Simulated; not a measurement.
# NaCrS2Lu10, r2SCAN: a self-consistent calculation at fixed positions

Program: an electronic-structure code (development build), plane waves with its own PAW datasets. The cell is a stack of two films. It was generated, and needn't be a real material.

## Input

Lengths are in Å, energies in eV and positions fractional. Keys for the starting density, mixing and convergence are left out.

```yaml
crystal:
  lattice:
    - [3.493842, -0.086512, 0.015044]
    - [1.671999, 2.981071, 0.020202]
    - [0.147558, 0.143618, 34.644793]
  atoms:
    - { symbol: Na, position: [0.505091, 0.766668, 0.115608] }
    - { symbol: Cr, position: [0.169667, 0.434559, 0.022822] }
    - { symbol: S, position: [0.18057, 0.422572, 0.172974] }
    - { symbol: S, position: [0.805591, 0.121606, 0.060309] }
    - { symbol: Lu, position: [0.933769, 0.092194, 0.314361] }
    - { symbol: Lu, position: [0.889672, 0.142361, 0.47458] }
    - { symbol: Lu, position: [0.897383, 0.114892, 0.635273] }
    - { symbol: Lu, position: [0.917241, 0.081009, 0.796828] }
    - { symbol: Lu, position: [0.887027, 0.082811, 0.953299] }
    - { symbol: Lu, position: [0.222399, 0.471591, 0.237058] }
    - { symbol: Lu, position: [0.207213, 0.464085, 0.396209] }
    - { symbol: Lu, position: [0.225273, 0.452848, 0.554771] }
    - { symbol: Lu, position: [0.277167, 0.45004, 0.712701] }
    - { symbol: Lu, position: [0.296317, 0.435333, 0.873612] }
kpoints:
  mp_grid: { grid: [6, 6, 1], shift: [0.0, 0.0, 0.0] }
magnetization:
  spin_polarized: false
scf:
  occupations: { method: fermi_dirac, width: 0.0779 }
  lower_state_search: "off"
hamiltonian:
  pseudopotentials: { kind: paw }
  xc: r2scan
basis:
  ecutwfc: 500
```

## Result

- Free energy: -154121.4452 eV per cell, -11008.6747 eV per atom (its zero depends on the PAW datasets)
- Energy extrapolated to zero smearing: -154121.2545 eV per cell
- Valence electrons: 285
- k-points at the start of the run: 20
- Spin: not polarised

Electrons near each atom are the smooth valence density's integral over a sphere (radii in Å: Na 1.40, Cr 1.40, S 1.32, Lu 1.40). The spheres may overlap, only waves up to 11 Å⁻¹ are summed, and the values aren't ionic charges.

| Atom | Electrons |
|---|---|
| Na 1 | 8.34 |
| Cr 2 | 13.17 |
| S 3 | 5.44 |
| S 4 | 5.44 |
| Lu 5 | 22.84 |
| Lu 6 | 22.84 |
| Lu 7 | 22.84 |
| Lu 8 | 22.83 |
| Lu 9 | 22.80 |
| Lu 10 | 23.10 |
| Lu 11 | 22.83 |
| Lu 12 | 22.82 |
| Lu 13 | 22.82 |
| Lu 14 | 22.85 |

Long-wave Fourier components of the smooth valence density, as its integral over the cell times exp(-iG·r), in electrons:

| h k l | d, Å | Re | Im |
|---|---|---|---|
| 0 0 1 | 34.643 | -20.5 | 17.9 |
| 0 0 2 | 17.321 | -2.77 | 24.5 |
| 0 0 3 | 11.548 | 10.9 | 16.8 |
| 0 0 4 | 8.661 | 11.3 | 1.65 |
| 0 0 5 | 6.929 | 1.64 | -11.0 |
| 0 0 6 | 5.774 | -3.40 | 0.69 |
| 0 0 7 | 4.949 | -0.47 | 13.7 |
| 0 0 8 | 4.330 | 0.24 | 8.90 |
| 0 0 9 | 3.849 | 8.30 | -1.67 |
| 0 0 10 | 3.464 | 1.03 | -12.1 |
| 0 0 11 | 3.149 | -26.8 | -3.74 |
| 1 0 0 | 3.090 | 73.9 | -44.5 |
| 1 0 1 | 3.078 | -25.9 | 9.27 |
| 1 0 -1 | 3.076 | -12.9 | 3.13 |

This state isn't known to be the ground state.
